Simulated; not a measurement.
# Ga2Sb2Ca, r2SCAN: a self-consistent calculation at fixed positions

Program: an electronic-structure code (development build), plane waves with its own PAW datasets. The cell is a known structure type with other elements put in, then strained and with its atoms displaced. It was generated, and needn't be a real material.

## Input

Lengths are in Å, energies in eV and positions fractional. Keys for the starting density, mixing and convergence are left out.

```yaml
crystal:
  lattice:
    - [2.420806, 4.197729, 0.024543]
    - [-2.421618, 4.198198, 0.020573]
    - [0.006446, 0.042293, 7.881823]
  atoms:
    - { symbol: Ga, position: [0.335651, 0.355519, 0.623884] }
    - { symbol: Ga, position: [0.658276, 0.644348, 0.389824] }
    - { symbol: Sb, position: [0.341472, 0.308371, 0.221253] }
    - { symbol: Sb, position: [0.657772, 0.665456, 0.773618] }
    - { symbol: Ca, position: [0.027435, 0.998484, 0.00285] }
kpoints:
  mp_grid: { grid: [4, 4, 3], shift: [0.0, 0.0, 0.5] }
magnetization:
  spin_polarized: false
scf:
  occupations: { method: fermi_dirac }
  lower_state_search: "off"
hamiltonian:
  pseudopotentials: { kind: paw }
  xc: r2scan
basis:
  ecutwfc: 500
```

## Result

- Free energy: -22401.6886 eV per cell, -4480.3377 eV per atom (its zero depends on the PAW datasets)
- Energy extrapolated to zero smearing: -22401.6517 eV per cell
- Valence electrons: 66
- k-points at the start of the run: 26
- Spin: not polarised

Electrons near each atom are the smooth valence density's integral over a sphere (radii in Å: Ga 1.40, Sb 1.40, Ca 1.40). The spheres may overlap, only waves up to 11 Å⁻¹ are summed, and the values aren't ionic charges.

| Atom | Electrons |
|---|---|
| Ga 1 | 11.69 |
| Ga 2 | 11.67 |
| Sb 3 | 13.07 |
| Sb 4 | 13.06 |
| Ca 5 | 8.32 |

Long-wave Fourier components of the smooth valence density, as its integral over the cell times exp(-iG·r), in electrons:

| h k l | d, Å | Re | Im |
|---|---|---|---|
| 0 0 1 | 7.881 | -4.67 | 0.68 |
| 1 1 0 | 4.198 | -11.9 | -2.27 |
| 0 1 0 | 4.195 | -15.7 | -0.76 |
| 1 0 0 | 4.194 | -16.5 | -1.45 |
| 0 0 2 | 3.941 | -11.7 | -1.09 |
| 1 1 1 | 3.722 | 14.6 | 0.59 |
| 1 0 1 | 3.713 | 6.54 | -2.05 |
| 0 1 1 | 3.709 | 6.30 | -2.85 |
| 0 1 -1 | 3.697 | 21.9 | 1.23 |
| 1 0 -1 | 3.692 | 18.1 | -1.42 |
| 1 1 -1 | 3.689 | 4.80 | -1.17 |
| 1 1 2 | 2.889 | 34.3 | -0.56 |
| 1 0 2 | 2.882 | -6.42 | 0.08 |
| 0 1 2 | 2.878 | -7.54 | 1.36 |

This state isn't known to be the ground state.
